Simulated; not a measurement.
# Ni4H4Sn4Ce4, a composed functional +U: a self-consistent calculation at fixed positions

Program: an electronic-structure code (development build), plane waves with its own PAW datasets. The cell is strained, with displaced atoms. It was generated, and needn't be a real material.

## Input

Lengths are in Å, energies in eV and positions fractional. Keys for the starting density, mixing and convergence are left out.

```yaml
crystal:
  lattice:
    - [7.278577, 0.010116, 0.018747]
    - [0.011805, 8.487523, 0.017397]
    - [0.011391, 0.009059, 4.433696]
  atoms:
    - { symbol: Ni, position: [0.787161, 0.904425, 0.238793] }
    - { symbol: Ni, position: [0.208616, 0.100961, 0.724142] }
    - { symbol: Ni, position: [0.708529, 0.40296, 0.751887] }
    - { symbol: Ni, position: [0.290108, 0.591734, 0.233389] }
    - { symbol: H, position: [0.424945, 0.080096, 0.77803] }
    - { symbol: H, position: [0.57486, 0.921685, 0.264665] }
    - { symbol: H, position: [0.066594, 0.576442, 0.261567] }
    - { symbol: H, position: [0.931322, 0.418288, 0.763599] }
    - { symbol: Sn, position: [0.666741, 0.57895, 0.278365] }
    - { symbol: Sn, position: [0.322313, 0.425089, 0.762992] }
    - { symbol: Sn, position: [0.841837, 0.081854, 0.762899] }
    - { symbol: Sn, position: [0.160976, 0.92424, 0.26288] }
    - { symbol: Ce, position: [0.009414, 0.307197, 0.211701] }
    - { symbol: Ce, position: [0.989702, 0.693241, 0.701125] }
    - { symbol: Ce, position: [0.485395, 0.803718, 0.723444] }
    - { symbol: Ce, position: [0.525305, 0.194737, 0.211397] }
kpoints:
  mp_grid: { grid: [3, 2, 4], shift: [0.0, 0.5, 0.5] }
magnetization:
  spin_polarized: false
scf:
  occupations: { method: fermi_dirac }
hamiltonian:
  pseudopotentials: { kind: paw }
  xc: { exchange: r2scan, correlation: pbesol }
  hubbard:
    projectors: all-electron-ortho-atomic
    sites:
      - { species: Ce, l: f, u_eff: 2.17 }
      - { species: Ni, l: d, u_eff: 3.6 }
basis:
  ecutwfc: 500
```

## Result

- Free energy: -74052.3946 eV per cell, -4628.2747 eV per atom (its zero depends on the PAW datasets)
- Energy extrapolated to zero smearing: -74052.0784 eV per cell
- Valence electrons: 180
- k-points at the start of the run: 12
- Spin: not polarised

Electrons near each atom are the smooth valence density's integral over a sphere (radii in Å: Ni 1.38, H 0.66, Sn 1.40, Ce 1.40). The spheres may overlap, only waves up to 11 Å⁻¹ are summed, and the values aren't ionic charges.

| Atom | Electrons |
|---|---|
| Ni 1 | 17.82 |
| Ni 2 | 17.80 |
| Ni 3 | 17.78 |
| Ni 4 | 17.78 |
| H 5 | 0.71 |
| H 6 | 0.73 |
| H 7 | 0.71 |
| H 8 | 0.71 |
| Sn 9 | 12.39 |
| Sn 10 | 12.38 |
| Sn 11 | 12.39 |
| Sn 12 | 12.38 |
| Ce 13 | 9.31 |
| Ce 14 | 9.29 |
| Ce 15 | 9.28 |
| Ce 16 | 9.28 |

Eigenvalues of the Hubbard occupation matrices (for one spin):

- Ni 1 3d: 0.76 0.92 0.92 0.94 0.95
- Ni 2 3d: 0.76 0.92 0.92 0.94 0.95
- Ni 3 3d: 0.77 0.91 0.92 0.94 0.95
- Ni 4 3d: 0.77 0.91 0.92 0.94 0.95
- Ce 13 4f: 0.01 0.01 0.02 0.03 0.03 0.03 0.34
- Ce 14 4f: 0.01 0.01 0.02 0.02 0.03 0.03 0.36
- Ce 15 4f: 0.01 0.01 0.02 0.02 0.03 0.03 0.38
- Ce 16 4f: 0.01 0.01 0.02 0.02 0.03 0.03 0.37

Long-wave Fourier components of the smooth valence density, as its integral over the cell times exp(-iG·r), in electrons:

| h k l | d, Å | Re | Im |
|---|---|---|---|
| 0 1 0 | 8.487 | -0.95 | -1.10 |
| 1 0 0 | 7.279 | 1.59 | 0.27 |
| 1 1 0 | 5.533 | 19.6 | 0.07 |
| 1 -1 0 | 5.518 | 19.4 | 2.12 |
| 0 0 1 | 4.434 | -0.47 | 0.02 |
| 0 2 0 | 4.244 | 25.4 | -0.77 |
| 0 1 1 | 3.936 | 29.6 | -5.86 |
| 0 1 -1 | 3.923 | -32.4 | -4.67 |
| 1 0 1 | 3.795 | 0.23 | 1.85 |
| 1 0 -1 | 3.778 | -2.64 | 0.64 |
| 1 2 0 | 3.671 | -26.1 | -1.63 |
| 1 -2 0 | 3.662 | 26.7 | -1.11 |
| 2 0 0 | 3.639 | -45.5 | -2.23 |
| 1 1 1 | 3.471 | 23.0 | 6.56 |

This state isn't known to be the ground state.
